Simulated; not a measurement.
# Ni2S2Fe2O2, r2SCAN +U: a self-consistent calculation at fixed positions

Program: an electronic-structure code (development build), plane waves with its own PAW datasets. The cell is disordered. It was generated, and needn't be a real material.

## Input

Lengths are in Å, energies in eV and positions fractional. Keys for the starting density, mixing and convergence are left out.

```yaml
crystal:
  lattice:
    - [4.776901, -1.348017, -0.018946]
    - [0.033294, 6.303232, -0.233846]
    - [0.502148, 0.478827, 4.570502]
  atoms:
    - { symbol: Ni, position: [0.972445, 0.846085, 0.825755] }
    - { symbol: Ni, position: [0.379015, 0.214194, 0.533672] }
    - { symbol: S, position: [0.718507, 0.390381, 0.930217] }
    - { symbol: S, position: [0.298224, 0.539156, 0.840114] }
    - { symbol: Fe, position: [0.849591, 0.081419, 0.300461] }
    - { symbol: Fe, position: [0.02531, 0.585517, 0.355207] }
    - { symbol: O, position: [0.583793, 0.662458, 0.192025] }
    - { symbol: O, position: [0.523086, 0.901603, 0.727925] }
kpoints:
  mp_grid: { grid: [4, 3, 4], shift: [0.5, 0.5, 0.0] }
magnetization:
  spin_polarized: false
scf:
  occupations: { method: gaussian, width: 0.0497 }
  lower_state_search: "off"
hamiltonian:
  pseudopotentials: { kind: paw }
  xc: r2scan
  hubbard:
    projectors: all-electron-ortho-atomic
    sites:
      - { species: Fe, l: d, u_eff: 3.57 }
      - { species: Ni, l: d, u_eff: 5.82 }
basis:
  ecutwfc: 500
```

## Result

- Free energy: -23585.0862 eV per cell, -2948.1358 eV per atom (its zero depends on the PAW datasets)
- Energy extrapolated to zero smearing: -23585.0833 eV per cell
- Valence electrons: 92
- k-points at the start of the run: 24
- Spin: not polarised

Electrons near each atom are the smooth valence density's integral over a sphere (radii in Å: Ni 1.38, S 1.32, Fe 1.40, O 0.95). The spheres may overlap, only waves up to 11 Å⁻¹ are summed, and the values aren't ionic charges.

| Atom | Electrons |
|---|---|
| Ni 1 | 17.01 |
| Ni 2 | 17.03 |
| S 3 | 5.07 |
| S 4 | 5.02 |
| Fe 5 | 14.73 |
| Fe 6 | 14.77 |
| O 7 | 5.39 |
| O 8 | 5.36 |

Eigenvalues of the Hubbard occupation matrices (for one spin):

- Ni 1 3d: 0.52 0.96 0.98 0.99 0.99
- Ni 2 3d: 0.56 0.97 0.98 0.98 0.99
- Fe 5 3d: 0.11 0.17 0.98 0.99 0.99
- Fe 6 3d: 0.13 0.17 0.97 0.99 0.99

Long-wave Fourier components of the smooth valence density, as its integral over the cell times exp(-iG·r), in electrons:

| h k l | d, Å | Re | Im |
|---|---|---|---|
| 0 1 0 | 6.055 | 6.61 | 3.94 |
| 1 0 0 | 4.763 | 13.5 | 4.25 |
| 0 0 1 | 4.592 | -13.6 | -0.58 |
| 1 -1 0 | 4.366 | 7.19 | -9.64 |
| 0 1 1 | 3.829 | -9.15 | 26.2 |
| 0 1 -1 | 3.510 | 5.41 | 8.08 |
| 1 0 1 | 3.473 | 15.8 | 3.46 |
| 1 1 0 | 3.329 | -4.64 | 27.2 |
| 1 -1 1 | 3.198 | 21.0 | 15.8 |
| 1 0 -1 | 3.160 | -4.67 | 17.5 |
| 1 -1 -1 | 3.131 | -12.2 | -4.21 |
| 0 2 0 | 3.028 | -3.61 | -11.3 |
| 1 -2 0 | 2.944 | 14.6 | 8.48 |
| 1 1 1 | 2.856 | 12.6 | -11.2 |

This state isn't known to be the ground state.
